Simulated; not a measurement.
# Co3S2Sn2, PBE: a self-consistent calculation at fixed positions

Program: an electronic-structure code (development build), plane waves with its own PAW datasets. The cell is disordered. It was generated, and needn't be a real material.

## Input

Lengths are in Å, energies in eV and positions fractional. Keys for the starting density, mixing and convergence are left out.

```yaml
crystal:
  lattice:
    - [4.615657, -0.257989, 0.316723]
    - [0.580527, 5.120031, 0.32239]
    - [0.471128, -0.131746, 5.161887]
  atoms:
    - { symbol: Co, position: [0.418475, 0.194437, 0.747104] }
    - { symbol: Co, position: [0.303069, 0.554623, 0.361253] }
    - { symbol: Co, position: [0.197618, 0.738816, 0.896602] }
    - { symbol: S, position: [0.890792, 0.225198, 0.960848] }
    - { symbol: S, position: [0.716833, 0.838952, 0.184692] }
    - { symbol: Sn, position: [0.977267, 0.125835, 0.466233] }
    - { symbol: Sn, position: [0.751358, 0.619037, 0.641675] }
kpoints:
  mp_grid: { grid: [4, 4, 4], shift: [0.0, 0.0, 0.0] }
magnetization:
  spin_polarized: false
scf:
  occupations: { method: fermi_dirac }
  lower_state_search: "off"
hamiltonian:
  pseudopotentials: { kind: paw }
  xc: pbe
basis:
  ecutwfc: 420
```

## Result

- Free energy: -29226.3741 eV per cell, -4175.1963 eV per atom (its zero depends on the PAW datasets)
- Energy extrapolated to zero smearing: -29226.1874 eV per cell
- Valence electrons: 91
- k-points at the start of the run: 36
- Spin: not polarised

Electrons near each atom are the smooth valence density's integral over a sphere (radii in Å: Co 1.39, S 1.32, Sn 1.40). The spheres may overlap, only waves up to 11 Å⁻¹ are summed, and the values aren't ionic charges.

| Atom | Electrons |
|---|---|
| Co 1 | 16.38 |
| Co 2 | 16.32 |
| Co 3 | 16.33 |
| S 4 | 5.37 |
| S 5 | 5.36 |
| Sn 6 | 12.35 |
| Sn 7 | 12.39 |

Long-wave Fourier components of the smooth valence density, as its integral over the cell times exp(-iG·r), in electrons:

| h k l | d, Å | Re | Im |
|---|---|---|---|
| 0 1 0 | 5.150 | -7.48 | 5.00 |
| 0 0 1 | 5.115 | -9.95 | 16.1 |
| 1 0 0 | 4.567 | 0.06 | -16.2 |
| 1 0 1 | 3.709 | -0.07 | -12.2 |
| 0 1 1 | 3.700 | 11.8 | 14.3 |
| 0 1 -1 | 3.562 | 1.36 | 2.81 |
| 1 1 0 | 3.513 | 11.0 | 11.4 |
| 1 -1 0 | 3.329 | 1.01 | 2.05 |
| 1 0 -1 | 3.168 | -0.28 | 0.75 |
| 1 1 1 | 3.118 | 3.73 | -6.97 |
| 1 -1 1 | 2.913 | 12.6 | -13.9 |
| 1 1 -1 | 2.715 | 1.48 | 15.2 |
| 1 -1 -1 | 2.681 | -45.7 | -6.27 |
| 0 2 0 | 2.575 | -13.6 | -29.3 |

This state isn't known to be the ground state.
